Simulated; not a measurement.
# O8Th2Si2, PBE: a self-consistent calculation at fixed positions

Program: an electronic-structure code (development build), plane waves with its own PAW datasets. The cell is strained, with displaced atoms. It was generated, and needn't be a real material.

## Input

Lengths are in Å, energies in eV and positions fractional. Keys for the starting density, mixing and convergence are left out.

```yaml
crystal:
  lattice:
    - [-3.552309, 3.525308, 3.148261]
    - [3.547437, -3.521203, 3.13809]
    - [3.552949, 3.521843, -3.143611]
  atoms:
    - { symbol: O, position: [0.531142, 0.353692, 0.180522] }
    - { symbol: O, position: [0.10367, 0.425086, 0.331032] }
    - { symbol: O, position: [0.159142, 0.370323, 0.818768] }
    - { symbol: O, position: [0.110126, 0.829672, 0.702757] }
    - { symbol: O, position: [0.205252, 0.874579, 0.316054] }
    - { symbol: O, position: [0.695699, 0.501129, 0.836342] }
    - { symbol: O, position: [0.507647, 0.876945, 0.633439] }
    - { symbol: O, position: [0.668748, 0.833368, 0.157848] }
    - { symbol: Th, position: [0.001652, 0.98902, 0.002785] }
    - { symbol: Th, position: [0.768558, 0.246335, 0.47621] }
    - { symbol: Si, position: [0.505248, 0.502241, 0.02298] }
    - { symbol: Si, position: [0.22914, 0.754437, 0.491794] }
kpoints:
  mp_grid: { grid: [4, 4, 4], shift: [0.0, 0.0, 0.5] }
magnetization:
  spin_polarized: false
scf:
  occupations: { method: fermi_dirac }
  lower_state_search: "off"
hamiltonian:
  pseudopotentials: { kind: paw }
  xc: pbe
basis:
  ecutwfc: 420
```

## Result

- Free energy: -32291.7823 eV per cell, -2690.9819 eV per atom (its zero depends on the PAW datasets)
- Energy extrapolated to zero smearing: -32291.7823 eV per cell
- Valence electrons: 80
- k-points at the start of the run: 32
- Spin: not polarised

Electrons near each atom are the smooth valence density's integral over a sphere (radii in Å: O 0.95, Th 1.40, Si 1.40). The spheres may overlap, only waves up to 11 Å⁻¹ are summed, and the values aren't ionic charges.

| Atom | Electrons |
|---|---|
| O 1 | 6.00 |
| O 2 | 5.89 |
| O 3 | 5.81 |
| O 4 | 5.87 |
| O 5 | 6.04 |
| O 6 | 5.76 |
| O 7 | 6.09 |
| O 8 | 5.95 |
| Th 9 | 8.66 |
| Th 10 | 8.60 |
| Si 11 | 7.55 |
| Si 12 | 10.31 |

Long-wave Fourier components of the smooth valence density, as its integral over the cell times exp(-iG·r), in electrons:

| h k l | d, Å | Re | Im |
|---|---|---|---|
| 0 0 1 | 5.002 | 0.29 | -1.93 |
| 1 -1 0 | 5.001 | -1.45 | -1.23 |
| 1 0 -1 | 4.710 | -0.75 | 0.64 |
| 0 1 0 | 4.703 | 0.99 | 2.12 |
| 1 0 0 | 4.694 | 3.80 | -0.52 |
| 0 1 -1 | 4.688 | 1.27 | 1.25 |
| 1 -1 -1 | 3.550 | 20.1 | -2.00 |
| 1 -1 1 | 3.524 | 22.1 | -2.74 |
| 1 1 -1 | 3.143 | -5.72 | 3.38 |
| 2 -1 -1 | 2.833 | -4.97 | -6.97 |
| 1 0 -2 | 2.832 | -5.45 | -5.07 |
| 0 1 1 | 2.830 | -5.43 | -2.26 |
| 1 -2 0 | 2.829 | -5.46 | 0.21 |
| 2 -1 0 | 2.823 | -0.31 | 4.82 |

This state isn't known to be the ground state.
